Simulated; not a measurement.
# ScGe, a composed functional: a self-consistent calculation at fixed positions

Program: an electronic-structure code (development build), plane waves with its own PAW datasets. The cell is a known structure type with other elements put in, at an estimated volume. It was generated, and needn't be a real material.

## Input

Lengths are in Å, energies in eV and positions fractional. Keys for the starting density, mixing and convergence are left out.

```yaml
crystal:
  lattice:
    - [3.27178, 0.0, 0.0]
    - [0.0, 3.27178, 0.0]
    - [0.0, 0.0, 3.27178]
  atoms:
    - { symbol: Sc, position: [0.5, 0.5, 0.5] }
    - { symbol: Ge, position: [0.0, 0.0, 0.0] }
kpoints:
  mp_grid: { grid: [6, 6, 6], shift: [0.5, 0.5, 0.5] }
magnetization:
  spin_polarized: false
scf:
  occupations: { method: fermi_dirac }
  lower_state_search: "off"
hamiltonian:
  pseudopotentials: { kind: paw }
  xc: { exchange: pbe, correlation: lyp }
basis:
  ecutwfc: 420
```

## Result

- Free energy: -6432.3745 eV per cell, -3216.1872 eV per atom (its zero depends on the PAW datasets)
- Energy extrapolated to zero smearing: -6432.3362 eV per cell
- Valence electrons: 25
- k-points at the start of the run: 10
- Spin: not polarised

Electrons near each atom are the smooth valence density's integral over a sphere (radii in Å: Sc 1.40, Ge 1.40). The spheres may overlap, only waves up to 11 Å⁻¹ are summed, and the values aren't ionic charges.

| Atom | Electrons |
|---|---|
| Sc 1 | 9.76 |
| Ge 2 | 13.06 |

Long-wave Fourier components of the smooth valence density, as the integral over the cell of the density times exp(-iG·r), in electrons:

| h k l | d, Å | Re | Im |
|---|---|---|---|
| 0 0 1 | 3.272 | 3.40 | 0.00 |
| 0 1 0 | 3.272 | 3.40 | 0.00 |
| 1 0 0 | 3.272 | 3.40 | 0.00 |
| 0 1 1 | 2.313 | 13.1 | 0.00 |
| 0 1 -1 | 2.313 | 13.1 | 0.00 |
| 1 0 1 | 2.313 | 13.1 | 0.00 |
| 1 0 -1 | 2.313 | 13.1 | 0.00 |
| 1 1 0 | 2.313 | 13.1 | 0.00 |
| 1 -1 0 | 2.313 | 13.1 | 0.00 |
| 1 1 1 | 1.889 | 3.09 | 0.00 |
| 1 1 -1 | 1.889 | 3.09 | 0.00 |
| 1 -1 1 | 1.889 | 3.09 | 0.00 |
| 1 -1 -1 | 1.889 | 3.09 | 0.00 |
| 0 0 2 | 1.636 | 9.03 | 0.00 |

This state isn't known to be the ground state.
